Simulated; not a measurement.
# B2Au, r2SCAN: a self-consistent calculation at fixed positions

Program: an electronic-structure code (development build), plane waves with its own PAW datasets. The cell matches entry 1510576 of the Crystallography Open Database, at 1.021 times its volume per atom.

## Input

Lengths are in Å, energies in eV and positions fractional. Keys for the starting density, mixing and convergence are left out.

```yaml
crystal:
  lattice:
    - [3.161985, 0.0, 0.0]
    - [-1.580992, 2.73836, 0.0]
    - [0.0, 0.0, 3.544646]
  atoms:
    - { symbol: B, position: [0.3333, 0.6667, 0.5] }
    - { symbol: B, position: [0.6666, 0.3333, 0.5] }
    - { symbol: Au, position: [0.0, 0.0, 0.0] }
kpoints:
  mp_grid: { grid: [7, 7, 5], shift: [0.0, 0.0, 0.0] }
magnetization:
  spin_polarized: false
scf:
  occupations: { method: fermi_dirac }
  lower_state_search: "off"
hamiltonian:
  pseudopotentials: { kind: paw }
  xc: r2scan
basis:
  ecutwfc: 500
```

## Result

- Free energy: -13473.9858 eV per cell, -4491.3286 eV per atom (its zero depends on the PAW datasets)
- Energy extrapolated to zero smearing: -13473.9613 eV per cell
- Valence electrons: 25
- k-points at the start of the run: 48
- Spin: not polarised

Electrons near each atom are the smooth valence density's integral over a sphere (radii in Å: B 1.15, Au 1.40). The spheres may overlap, only waves up to 11 Å⁻¹ are summed, and the values aren't ionic charges.

| Atom | Electrons |
|---|---|
| B 1 | 3.04 |
| B 2 | 3.04 |
| Au 3 | 17.98 |

Long-wave Fourier components of the smooth valence density, as its integral over the cell times exp(-iG·r), in electrons:

| h k l | d, Å | Re | Im |
|---|---|---|---|
| 0 0 1 | 3.545 | 9.80 | 0.00 |
| 0 1 0 | 2.738 | 9.61 | 0.00 |
| 1 -1 0 | 2.738 | 9.61 | 0.00 |
| 1 0 0 | 2.738 | 9.61 | 0.00 |
| 0 1 1 | 2.167 | 8.73 | 0.00 |
| 0 1 -1 | 2.167 | 8.73 | 0.00 |
| 1 0 1 | 2.167 | 8.73 | 0.00 |
| 1 0 -1 | 2.167 | 8.73 | 0.00 |
| 1 -1 1 | 2.167 | 8.73 | 0.00 |
| 1 -1 -1 | 2.167 | 8.73 | 0.00 |
| 0 0 2 | 1.772 | 6.42 | 0.00 |
| 1 1 0 | 1.581 | 4.37 | 0.00 |
| 1 -2 0 | 1.581 | 4.37 | 0.00 |
| 2 -1 0 | 1.581 | 4.37 | 0.00 |

This state isn't known to be the ground state.
